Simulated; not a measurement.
# O6Sr2GdRe, r2SCAN: a self-consistent calculation at fixed positions

Program: an electronic-structure code (development build), plane waves with its own PAW datasets. The cell is strained, with displaced atoms. It was generated, and needn't be a real material.

## Input

Lengths are in Å, energies in eV and positions fractional. Keys for the starting density, mixing and convergence are left out.

```yaml
crystal:
  lattice:
    - [-0.012159, 4.235474, 4.280993]
    - [4.112729, 0.0716, 4.197234]
    - [4.143044, 4.182029, 0.041286]
  atoms:
    - { symbol: O, position: [0.744381, 0.215033, 0.255259] }
    - { symbol: O, position: [0.224332, 0.706222, 0.319168] }
    - { symbol: O, position: [0.190741, 0.768389, 0.800106] }
    - { symbol: O, position: [0.75027, 0.210544, 0.748007] }
    - { symbol: O, position: [0.240745, 0.320789, 0.709217] }
    - { symbol: O, position: [0.764237, 0.770876, 0.237556] }
    - { symbol: Sr, position: [0.244575, 0.26866, 0.211213] }
    - { symbol: Sr, position: [0.796035, 0.722588, 0.740997] }
    - { symbol: Gd, position: [0.507418, 0.520593, 0.493488] }
    - { symbol: Re, position: [0.017, 0.014708, 0.983853] }
kpoints:
  mp_grid: { grid: [4, 4, 4], shift: [0.5, 0.0, 0.0] }
magnetization:
  spin_polarized: false
scf:
  occupations: { method: fermi_dirac }
  lower_state_search: standard
hamiltonian:
  pseudopotentials: { kind: paw }
  xc: r2scan
basis:
  ecutwfc: 500
```

## Result

- Free energy: -30748.5509 eV per cell, -3074.8551 eV per atom (its zero depends on the PAW datasets)
- Energy extrapolated to zero smearing: -30748.4435 eV per cell
- Valence electrons: 89
- k-points at the start of the run: 32
- Spin: not polarised

Electrons near each atom are the smooth valence density's integral over a sphere (radii in Å: O 0.95, Sr 1.40, Gd 1.40, Re 1.40). The spheres may overlap, only waves up to 11 Å⁻¹ are summed, and the values aren't ionic charges.

| Atom | Electrons |
|---|---|
| O 1 | 5.70 |
| O 2 | 5.73 |
| O 3 | 5.81 |
| O 4 | 5.69 |
| O 5 | 5.74 |
| O 6 | 5.71 |
| Sr 7 | 7.94 |
| Sr 8 | 8.01 |
| Gd 9 | 16.61 |
| Re 10 | 13.95 |

Long-wave Fourier components of the smooth valence density, as its integral over the cell times exp(-iG·r), in electrons:

| h k l | d, Å | Re | Im |
|---|---|---|---|
| 1 0 0 | 4.877 | 3.01 | -0.32 |
| 1 1 1 | 4.858 | -4.02 | 0.56 |
| 0 0 1 | 4.796 | -3.34 | 0.81 |
| 0 1 0 | 4.750 | -4.61 | 1.23 |
| 1 1 0 | 4.217 | 20.7 | 6.29 |
| 1 0 1 | 4.171 | 21.9 | 2.83 |
| 0 1 1 | 4.134 | 22.2 | -2.86 |
| 2 1 1 | 3.011 | 17.9 | -2.27 |
| 1 0 -1 | 2.967 | 18.3 | -4.21 |
| 1 1 2 | 2.943 | 18.9 | 2.49 |
| 1 2 1 | 2.937 | 18.4 | 2.33 |
| 1 -1 0 | 2.930 | 17.8 | 2.08 |
| 0 1 -1 | 2.922 | 19.5 | -2.51 |
| 2 1 0 | 2.563 | -1.14 | 1.34 |

This state isn't known to be the ground state.
